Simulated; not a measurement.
# Nb6Pb2, PBE with spin-orbit coupling: a self-consistent calculation at fixed positions

Program: an electronic-structure code (development build), plane waves with its own PAW datasets. The cell matches entry 1522362 of the Crystallography Open Database, at 1.030 times its volume per atom.

## Input

Lengths are in Å, energies in eV and positions fractional. Keys for the starting density, mixing and convergence are left out.

```yaml
crystal:
  lattice:
    - [5.371279, 0.0, 0.0]
    - [0.0, 5.371279, 0.0]
    - [0.0, 0.0, 5.371279]
  atoms:
    - { symbol: Nb, position: [0.25, 0.0, 0.5], spin: 1, spin_axis: [0.0, 0.0, 1.0] }
    - { symbol: Nb, position: [0.5, 0.75, 0.0], spin: 1, spin_axis: [0.0, 0.0, 1.0] }
    - { symbol: Nb, position: [0.75, 0.0, 0.5], spin: 1, spin_axis: [0.0, 0.0, 1.0] }
    - { symbol: Nb, position: [0.5, 0.25, 0.0], spin: 1, spin_axis: [0.0, 0.0, 1.0] }
    - { symbol: Nb, position: [0.0, 0.5, 0.75], spin: 1, spin_axis: [0.0, 0.0, 1.0] }
    - { symbol: Nb, position: [0.0, 0.5, 0.25], spin: 1, spin_axis: [0.0, 0.0, 1.0] }
    - { symbol: Pb, position: [0.0, 0.0, 0.0] }
    - { symbol: Pb, position: [0.5, 0.5, 0.5] }
kpoints:
  mp_grid: { grid: [4, 4, 4], shift: [0.5, 0.5, 0.5] }
magnetization:
  noncollinear: true
  spin_orbit: true
scf:
  occupations: { method: fermi_dirac }
hamiltonian:
  pseudopotentials: { kind: paw_fr }
  xc: pbe
basis:
  ecutwfc: 420
```

## Result

- Free energy: -51209.2240 eV per cell, -6401.1530 eV per atom (its zero depends on the PAW datasets)
- Energy extrapolated to zero smearing: -51209.0576 eV per cell
- Valence electrons: 106
- k-points at the start of the run: 6
- Spin: spinor wavefunctions, with every site's spin moment under 0.01 μB

Electrons near each atom are the smooth valence density's integral over a sphere (radii in Å: Nb 1.40, Pb 1.40). The spheres may overlap, only waves up to 11 Å⁻¹ are summed, and the values aren't ionic charges.

| Atom | Electrons |
|---|---|
| Nb 1 | 11.37 |
| Nb 2 | 11.37 |
| Nb 3 | 11.37 |
| Nb 4 | 11.37 |
| Nb 5 | 11.37 |
| Nb 6 | 11.37 |
| Pb 7 | 12.40 |
| Pb 8 | 12.40 |

Long-wave Fourier components of the smooth valence density, as its integral over the cell times exp(-iG·r), in electrons:

| h k l | d, Å | Re | Im |
|---|---|---|---|
| 0 1 1 | 3.798 | 1.47 | 0.00 |
| 0 1 -1 | 3.798 | 1.47 | 0.00 |
| 1 0 1 | 3.798 | 1.47 | 0.00 |
| 1 0 -1 | 3.798 | 1.47 | 0.00 |
| 1 1 0 | 3.798 | 1.47 | 0.00 |
| 1 -1 0 | 3.798 | 1.47 | 0.00 |
| 0 0 2 | 2.686 | 25.2 | 0.00 |
| 0 2 0 | 2.686 | 25.2 | 0.00 |
| 2 0 0 | 2.686 | 25.2 | 0.00 |
| 0 1 2 | 2.402 | 20.1 | 0.00 |
| 0 1 -2 | 2.402 | 20.1 | 0.00 |
| 0 2 1 | 2.402 | -20.1 | 0.00 |
| 0 2 -1 | 2.402 | -20.1 | 0.00 |
| 1 0 2 | 2.402 | -20.1 | 0.00 |

This state isn't known to be the ground state.
